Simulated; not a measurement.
# Al4Pt2, a composed functional: a self-consistent calculation at fixed positions

Program: an electronic-structure code (development build), plane waves with its own PAW datasets. The cell is a crystal's, with a point defect. It was generated, and needn't be a real material.

## Input

Lengths are in Å, energies in eV and positions fractional. Keys for the starting density, mixing and convergence are left out.

```yaml
crystal:
  lattice:
    - [-2.992556, 6.056229, 3.180874]
    - [2.977999, 0.075152, 3.016014]
    - [2.934048, 2.939309, 0.119103]
  atoms:
    - { symbol: Al, position: [0.022968, 0.970411, 0.996729] }
    - { symbol: Pt, position: [0.514201, 0.43393, 0.049015] }
    - { symbol: Al, position: [0.148768, 0.399849, 0.239721] }
    - { symbol: Pt, position: [0.619777, 0.877393, 0.213127] }
    - { symbol: Al, position: [0.387814, 0.175999, 0.696853] }
    - { symbol: Al, position: [0.863616, 0.683475, 0.807642] }
kpoints:
  mp_grid: { grid: [2, 3, 3], shift: [0, 0, 0] }
magnetization:
  spin_polarized: false
scf:
  occupations: { method: fermi_dirac }
hamiltonian:
  pseudopotentials: { kind: paw }
  xc:
    exchange: pbe
    correlation: pbe
    exx: { coeff: 0.228, omega: 0.148 }
basis:
  ecutwfc: 420
```

## Result

The hybrid ran on the mesh above. Its free energy and density were then corrected to a 3×5×5 mesh, by adding the change that a PBE run showed between the two meshes.

- Free energy: -27200.5731 eV per cell, -4533.4289 eV per atom (its zero depends on the PAW datasets)
- Valence electrons: 48
- k-points at the start of the run: 10
- Spin: not polarised

Electrons near each atom are the smooth valence density's integral over a sphere (radii in Å: Al 1.40, Pt 1.40). The spheres may overlap, only waves up to 11 Å⁻¹ are summed, and the values aren't ionic charges.

| Atom | Electrons |
|---|---|
| Al 1 | 2.49 |
| Pt 2 | 17.66 |
| Al 3 | 2.23 |
| Pt 4 | 17.36 |
| Al 5 | 2.56 |
| Al 6 | 2.23 |

Long-wave Fourier components of the smooth valence density, as its integral over the cell times exp(-iG·r), in electrons:

| h k l | d, Å | Re | Im |
|---|---|---|---|
| 1 0 0 | 7.031 | -24.8 | 10.7 |
| 0 1 1 | 3.590 | -1.77 | -6.42 |
| 0 1 0 | 3.555 | -2.20 | 3.32 |
| 2 0 0 | 3.515 | 13.6 | -14.0 |
| 1 1 1 | 3.503 | 9.79 | 11.7 |
| 1 0 1 | 3.489 | -4.63 | 15.2 |
| 1 -1 0 | 3.389 | 11.3 | 5.22 |
| 0 0 1 | 3.322 | 14.8 | -14.6 |
| 1 1 0 | 2.992 | -1.36 | 3.88 |
| 2 0 1 | 2.959 | -1.59 | -8.23 |
| 1 -1 -1 | 2.959 | -0.72 | -0.56 |
| 2 1 1 | 2.820 | -14.6 | -8.19 |
| 2 -1 0 | 2.717 | -14.1 | -1.95 |
| 1 0 -1 | 2.677 | -16.8 | -7.32 |

This state isn't known to be the ground state.
